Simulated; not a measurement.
# B3La3Pt6, PBE: a self-consistent calculation at fixed positions

Program: an electronic-structure code (development build), plane waves with its own PAW datasets. The cell matches entry 1511208 of the Crystallography Open Database, at 1.018 times its volume per atom.

## Input

Lengths are in Å, energies in eV and positions fractional. Keys for the starting density, mixing and convergence are left out.

```yaml
crystal:
  lattice:
    - [5.55596, 0.0, 0.0]
    - [-2.77798, 4.811607, 0.0]
    - [0.0, 0.0, 7.946083]
  atoms:
    - { symbol: B, position: [0.5, 0.0, 0.5] }
    - { symbol: B, position: [0.5, 0.5, 0.83333] }
    - { symbol: B, position: [0.0, 0.5, 0.16667] }
    - { symbol: La, position: [0.5, 0.0, 0.0] }
    - { symbol: La, position: [0.5, 0.5, 0.33333] }
    - { symbol: La, position: [0.0, 0.5, 0.66667] }
    - { symbol: Pt, position: [0.1516, 0.3032, 0.0] }
    - { symbol: Pt, position: [0.8484, 0.1516, 0.33333] }
    - { symbol: Pt, position: [0.6968, 0.8484, 0.66667] }
    - { symbol: Pt, position: [0.8484, 0.6968, 0.0] }
    - { symbol: Pt, position: [0.1516, 0.8484, 0.33333] }
    - { symbol: Pt, position: [0.3032, 0.1516, 0.66667] }
kpoints:
  mp_grid: { grid: [4, 4, 3], shift: [0.0, 0.0, 0.0] }
magnetization:
  spin_polarized: false
scf:
  occupations: { method: fermi_dirac }
  lower_state_search: "off"
hamiltonian:
  pseudopotentials: { kind: paw }
  xc: pbe
basis:
  ecutwfc: 420
```

## Result

- Free energy: -94367.2080 eV per cell, -7863.9340 eV per atom (its zero depends on the PAW datasets)
- Energy extrapolated to zero smearing: -94367.1471 eV per cell
- Valence electrons: 150
- k-points at the start of the run: 8
- Spin: not polarised

Electrons near each atom are the smooth valence density's integral over a sphere (radii in Å: B 1.15, La 1.40, Pt 1.40). The spheres may overlap, only waves up to 11 Å⁻¹ are summed, and the values aren't ionic charges.

| Atom | Electrons |
|---|---|
| B 1 | 3.08 |
| B 2 | 3.08 |
| B 3 | 3.08 |
| La 4 | 8.26 |
| La 5 | 8.26 |
| La 6 | 8.26 |
| Pt 7 | 17.14 |
| Pt 8 | 17.14 |
| Pt 9 | 17.14 |
| Pt 10 | 17.14 |
| Pt 11 | 17.14 |
| Pt 12 | 17.14 |

Long-wave Fourier components of the smooth valence density, as its integral over the cell times exp(-iG·r), in electrons:

| h k l | d, Å | Re | Im |
|---|---|---|---|
| 0 1 0 | 4.812 | 15.0 | 0.00 |
| 1 0 0 | 4.812 | 15.0 | 0.00 |
| 1 -1 0 | 4.812 | 15.0 | 0.00 |
| 1 0 1 | 4.116 | 8.21 | -14.2 |
| 1 0 -1 | 4.116 | 8.21 | 14.2 |
| 1 -1 1 | 4.116 | 8.21 | 14.2 |
| 1 -1 -1 | 4.116 | 8.21 | -14.2 |
| 0 1 1 | 4.116 | -16.4 | 0.00 |
| 0 1 -1 | 4.116 | -16.4 | 0.00 |
| 0 1 2 | 3.064 | -9.06 | 0.00 |
| 0 1 -2 | 3.064 | -9.06 | 0.00 |
| 1 0 2 | 3.064 | 4.53 | 7.85 |
| 1 0 -2 | 3.064 | 4.53 | -7.85 |
| 1 -1 2 | 3.064 | 4.53 | -7.85 |

This state isn't known to be the ground state.
